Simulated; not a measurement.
# Se2Pr, PBE with spin-orbit coupling: a self-consistent calculation at fixed positions

Program: an electronic-structure code (development build), plane waves with its own PAW datasets. The cell is a crystal's, with a point defect. It was generated, and needn't be a real material.

## Input

Lengths are in Å, energies in eV and positions fractional. Keys for the starting density, mixing and convergence are left out.

```yaml
crystal:
  lattice:
    - [3.959492, -0.015291, -0.005205]
    - [-1.992988, 3.40634, 0.031478]
    - [-0.001093, -2.202237, 7.548329]
  atoms:
    - { symbol: Se, position: [0.273469, 0.499505, 0.677944] }
    - { symbol: Se, position: [0.745154, 0.487189, 0.290985] }
    - { symbol: Pr, position: [0.500922, 0.984561, 0.484672], spin: 2, spin_axis: [0.99999, -0.00386, -0.00131] }
kpoints:
  mp_grid: { grid: [5, 6, 3], shift: [0.5, 0.0, 0.5] }
magnetization:
  noncollinear: true
  spin_orbit: true
scf:
  occupations: { method: fermi_dirac, width: 0.0345 }
hamiltonian:
  pseudopotentials: { kind: paw_fr }
  xc: pbe
basis:
  ecutwfc: 420
```

## Result

- Free energy: -17883.1222 eV per cell, -5961.0407 eV per atom (its zero depends on the PAW datasets)
- Energy extrapolated to zero smearing: -17883.1208 eV per cell
- Valence electrons: 45
- k-points at the start of the run: 90
- Spin: spinor wavefunctions
- Total spin moment of the cell: about (0.0, 0.4, -0.5) μB

Electrons near each atom are the smooth valence density's integral over a sphere (radii in Å: Se 1.40, Pr 1.40). The spheres may overlap, only waves up to 11 Å⁻¹ are summed, and the values aren't ionic charges. The spin moments are the program's own, under a smooth weight round each atom that overlaps its neighbours', so an atom can show some of a neighbour's spin and they needn't add up to the total.

| Atom | Electrons | Spin moment (x, y, z), μB |
|---|---|---|
| Se 1 | 15.17 | 0.00, -0.04, 0.04 |
| Se 2 | 15.16 | 0.00, -0.04, 0.04 |
| Pr 3 | 10.69 | 0.01, 0.49, -0.61 |

Long-wave Fourier components of the smooth valence density, as the integral over the cell of the density times exp(-iG·r), in electrons:

| h k l | d, Å | Re | Im |
|---|---|---|---|
| 0 0 1 | 7.567 | -21.4 | -2.08 |
| 0 0 2 | 3.783 | -11.1 | -2.21 |
| 1 -1 0 | 3.400 | -5.30 | 0.55 |
| 1 0 0 | 3.375 | -8.54 | 0.15 |
| 0 1 -1 | 3.353 | 2.62 | -0.52 |
| 1 -1 1 | 3.276 | -15.7 | 0.02 |
| 0 1 0 | 3.271 | -16.8 | -0.35 |
| 1 0 -1 | 3.260 | -14.3 | 2.59 |
| 1 -1 -1 | 2.951 | 24.8 | -4.98 |
| 1 0 1 | 2.931 | 26.1 | 1.30 |
| 0 1 -2 | 2.894 | 20.5 | -2.87 |
| 0 1 1 | 2.743 | 1.65 | -0.04 |
| 1 -1 2 | 2.724 | 7.78 | 0.77 |
| 1 0 -2 | 2.718 | 9.53 | -2.75 |

This state isn't known to be the ground state. An open f shell has many self-consistent states, and a run often ends in a higher one.
